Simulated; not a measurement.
# Ge8Lu, PBE: a self-consistent calculation at fixed positions

Program: an electronic-structure code (development build), plane waves with its own PAW datasets. The system is an isolated atom, molecule or cluster in a periodic box.

## Input

Lengths are in Å, energies in eV and positions fractional. Keys for the starting density, mixing and convergence are left out.

```yaml
crystal:
  lattice:
    - [14.032788, 0.0, 0.0]
    - [0.0, 13.062229, 0.0]
    - [0.0, 0.0, 14.06103]
  atoms:
    - { symbol: Ge, position: [0.317061536, 0.616979298, 0.520017131], spin: 0.1111 }
    - { symbol: Ge, position: [0.469428313, 0.451484545, 0.660952806], spin: 0.1111 }
    - { symbol: Ge, position: [0.379425208, 0.345010772, 0.544840698], spin: 0.1111 }
    - { symbol: Lu, position: [0.479560956, 0.512472053, 0.475400482], spin: 0.1111 }
    - { symbol: Ge, position: [0.530629965, 0.654989228, 0.339047194], spin: 0.1111 }
    - { symbol: Ge, position: [0.580616109, 0.632688307, 0.603939631], spin: 0.1111 }
    - { symbol: Ge, position: [0.682938464, 0.494132836, 0.480256352], spin: 0.1111 }
    - { symbol: Ge, position: [0.593197781, 0.380837281, 0.358649456], spin: 0.1111 }
    - { symbol: Ge, position: [0.378769942, 0.406532783, 0.340658672], spin: 0.1111 }
kpoints:
  mp_grid: { grid: [1, 1, 1], shift: [0.0, 0.0, 0.0] }
magnetization:
  spin_polarized: true
scf:
  occupations: { method: gaussian, width: 0.018 }
hamiltonian:
  pseudopotentials: { kind: paw }
  xc: pbe
basis:
  ecutwfc: 420
```

## Result

- Free energy: -49081.4532 eV per cell, -5453.4948 eV per atom (its zero depends on the PAW datasets)
- Energy extrapolated to zero smearing: -49081.4532 eV per cell
- Valence electrons: 137
- k-points at the start of the run: 1
- Spin: collinear
- Total spin moment of the cell: about 1.0 μB

Electrons near each atom are the smooth valence density's integral over a sphere (radii in Å: Ge 1.40, Lu 1.40). The spheres may overlap, only waves up to 11 Å⁻¹ are summed, and the values aren't ionic charges. The spin moments are the program's own, from other spheres that don't overlap.

| Atom | Electrons | Spin moment, μB |
|---|---|---|
| Ge 1 | 12.42 | -0.12 |
| Ge 2 | 12.68 | 0.04 |
| Ge 3 | 12.66 | 0.02 |
| Lu 4 | 23.17 | 0.06 |
| Ge 5 | 12.40 | -0.15 |
| Ge 6 | 12.50 | 0.24 |
| Ge 7 | 12.62 | 0.03 |
| Ge 8 | 12.59 | 0.04 |
| Ge 9 | 12.50 | 0.25 |

Long-wave Fourier components of the smooth valence density, as its integral over the cell times exp(-iG·r), in electrons:

| h k l | d, Å | Re | Im |
|---|---|---|---|
| 0 0 1 | 14.061 | -106 | -13.7 |
| 1 0 0 | 14.033 | -106 | -7.75 |
| 0 1 0 | 13.062 | -107 | -0.41 |
| 1 0 1 | 9.933 | 82.7 | 17.6 |
| 1 0 -1 | 9.933 | 75.7 | -3.59 |
| 0 1 1 | 9.570 | 79.5 | 7.60 |
| 0 1 -1 | 9.570 | 88.2 | -10.5 |
| 1 1 0 | 9.561 | 76.0 | 4.08 |
| 1 -1 0 | 9.561 | 88.9 | 3.79 |
| 1 1 1 | 7.906 | -60.4 | -10.8 |
| 1 1 -1 | 7.906 | -58.7 | 6.56 |
| 1 -1 1 | 7.906 | -69.3 | -6.48 |
| 1 -1 -1 | 7.906 | -63.3 | 0.57 |
| 0 0 2 | 7.030 | 41.9 | 12.0 |

This state isn't known to be the ground state.
